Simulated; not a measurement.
# Cr2Sb2, PBEsol: a self-consistent calculation at fixed positions

Program: an electronic-structure code (development build), plane waves with its own PAW datasets. The cell is a known structure type with other elements put in, at an estimated volume. It was generated, and needn't be a real material.

## Input

Lengths are in Å, energies in eV and positions fractional. Keys for the starting density, mixing and convergence are left out.

```yaml
crystal:
  lattice:
    - [5.61167178, 2.80583589, 2.80583589]
    - [2.80583589, 5.61167178, 2.80583589]
    - [2.80583589, 2.80583589, 5.61167178]
  atoms:
    - { symbol: Cr, position: [0.0, 0.0, 0.0], spin: 3.0 }
    - { symbol: Cr, position: [0.5, 0.5, 0.5], spin: 3.0 }
    - { symbol: Sb, position: [0.25, 0.25, 0.25] }
    - { symbol: Sb, position: [0.75, 0.75, 0.75] }
kpoints:
  mp_grid: { grid: [5, 5, 5], shift: [0.0, 0.0, 0.0] }
magnetization:
  spin_polarized: true
scf:
  occupations: { method: fermi_dirac }
hamiltonian:
  pseudopotentials: { kind: paw }
  xc: pbesol
basis:
  ecutwfc: 420
```

## Result

- Free energy: -19512.9596 eV per cell, -4878.2399 eV per atom (its zero depends on the PAW datasets)
- Energy extrapolated to zero smearing: -19512.9197 eV per cell
- Valence electrons: 58
- k-points at the start of the run: 19
- Spin: collinear
- Total spin moment of the cell: about 6.2 μB

Electrons near each atom are the smooth valence density's integral over a sphere (radii in Å: Cr 1.40, Sb 1.40). The spheres may overlap, only waves up to 11 Å⁻¹ are summed, and the values aren't ionic charges. The spin moments are the program's own, from other spheres that don't overlap.

| Atom | Electrons | Spin moment, μB |
|---|---|---|
| Cr 1 | 13.06 | 3.15 |
| Cr 2 | 13.06 | 3.15 |
| Sb 3 | 13.21 | -0.18 |
| Sb 4 | 13.21 | -0.18 |

Long-wave Fourier components of the smooth valence density, as the integral over the cell of the density times exp(-iG·r), in electrons:

| h k l | d, Å | Re | Im |
|---|---|---|---|
| 0 1 1 | 3.240 | 0.75 | 0.00 |
| 1 0 1 | 3.240 | 0.75 | 0.00 |
| 1 1 0 | 3.240 | 0.75 | 0.00 |
| 2 2 2 | 3.240 | 0.76 | 0.00 |
| 1 1 2 | 2.806 | 34.5 | 0.00 |
| 1 2 1 | 2.806 | 34.5 | 0.00 |
| 2 1 1 | 2.806 | 34.5 | 0.00 |
| 1 0 -1 | 1.984 | 24.8 | 0.00 |
| 1 -1 0 | 1.984 | 24.8 | 0.00 |
| 0 1 -1 | 1.984 | 24.8 | 0.00 |
| 3 3 2 | 1.984 | 24.8 | 0.00 |
| 2 3 3 | 1.984 | 24.8 | 0.00 |
| 3 2 3 | 1.984 | 24.8 | 0.00 |
| 0 0 2 | 1.692 | 1.55 | 0.00 |

This state isn't known to be the ground state.
